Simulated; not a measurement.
# Al7Br7Fe3Pd, r2SCAN: a self-consistent calculation at fixed positions

Program: an electronic-structure code (development build), plane waves with its own PAW datasets. The cell is a stack of two films. It was generated, and needn't be a real material.

## Input

Lengths are in Å, energies in eV and positions fractional. Keys for the starting density, mixing and convergence are left out.

```yaml
crystal:
  lattice:
    - [3.865764, -0.072995, -0.097631]
    - [-0.072995, 3.739232, 0.026015]
    - [-0.645464, 0.171989, 25.02705]
  atoms:
    - { symbol: Al, position: [0.259785, 0.958947, 0.050917] }
    - { symbol: Al, position: [0.778396, 0.420279, 0.183411] }
    - { symbol: Al, position: [0.266794, 0.895765, 0.298434] }
    - { symbol: Al, position: [0.741256, 0.422481, 0.406352] }
    - { symbol: Al, position: [0.254071, 0.979285, 0.527367] }
    - { symbol: Al, position: [0.694722, 0.374185, 0.648762] }
    - { symbol: Al, position: [0.196507, 0.89212, 0.764073] }
    - { symbol: Br, position: [0.759356, 0.488031, 0.052874] }
    - { symbol: Br, position: [0.121538, 0.967192, 0.178458] }
    - { symbol: Br, position: [0.724054, 0.440105, 0.30458] }
    - { symbol: Br, position: [0.288992, 0.950472, 0.423932] }
    - { symbol: Br, position: [0.673766, 0.423999, 0.532834] }
    - { symbol: Br, position: [0.15895, 0.935612, 0.645144] }
    - { symbol: Br, position: [0.748799, 0.390483, 0.767097] }
    - { symbol: Fe, position: [0.015545, 0.964537, 0.935754] }
    - { symbol: Fe, position: [0.014889, 0.435887, 0.876675] }
    - { symbol: Fe, position: [0.542523, 0.424784, 0.938365] }
    - { symbol: Pd, position: [0.429566, 0.88954, 0.889869] }
kpoints:
  mp_grid: { grid: [5, 5, 1], shift: [0.0, 0.0, 0.5] }
magnetization:
  spin_polarized: false
scf:
  occupations: { method: fermi_dirac }
  lower_state_search: "off"
hamiltonian:
  pseudopotentials: { kind: paw }
  xc: r2scan
basis:
  ecutwfc: 500
```

## Result

- Free energy: -43762.5563 eV per cell, -2431.2531 eV per atom (its zero depends on the PAW datasets)
- Energy extrapolated to zero smearing: -43762.3305 eV per cell
- Valence electrons: 136
- k-points at the start of the run: 13
- Spin: not polarised

Electrons near each atom are the smooth valence density's integral over a sphere (radii in Å: Al 1.40, Br 1.40, Fe 1.40, Pd 1.40). The spheres may overlap, only waves up to 11 Å⁻¹ are summed, and the values aren't ionic charges.

| Atom | Electrons |
|---|---|
| Al 1 | 1.87 |
| Al 2 | 2.23 |
| Al 3 | 1.99 |
| Al 4 | 2.03 |
| Al 5 | 2.16 |
| Al 6 | 1.99 |
| Al 7 | 1.92 |
| Br 8 | 6.18 |
| Br 9 | 6.32 |
| Br 10 | 6.26 |
| Br 11 | 6.24 |
| Br 12 | 6.27 |
| Br 13 | 6.23 |
| Br 14 | 6.20 |
| Fe 15 | 16.31 |
| Fe 16 | 15.84 |
| Fe 17 | 16.04 |
| Pd 18 | 18.05 |

Long-wave Fourier components of the smooth valence density, as its integral over the cell times exp(-iG·r), in electrons:

| h k l | d, Å | Re | Im |
|---|---|---|---|
| 0 0 1 | 25.001 | 41.6 | 28.2 |
| 0 0 2 | 12.501 | 21.6 | 45.2 |
| 0 0 3 | 8.334 | -5.76 | 45.1 |
| 0 0 4 | 6.250 | -25.3 | 30.7 |
| 0 0 5 | 5.000 | -32.0 | 10.6 |
| 0 0 6 | 4.167 | -26.3 | -6.83 |
| 1 0 0 | 3.860 | 2.57 | -0.56 |
| 1 0 -1 | 3.844 | 0.13 | -1.63 |
| 1 0 1 | 3.786 | 6.27 | 0.72 |
| 1 0 -2 | 3.742 | -10.1 | 2.89 |
| 0 1 0 | 3.737 | -2.12 | -1.82 |
| 0 1 1 | 3.703 | -1.76 | -0.98 |
| 0 1 -1 | 3.689 | -2.46 | 2.53 |
| 1 0 2 | 3.636 | -1.45 | -3.26 |

This state isn't known to be the ground state.
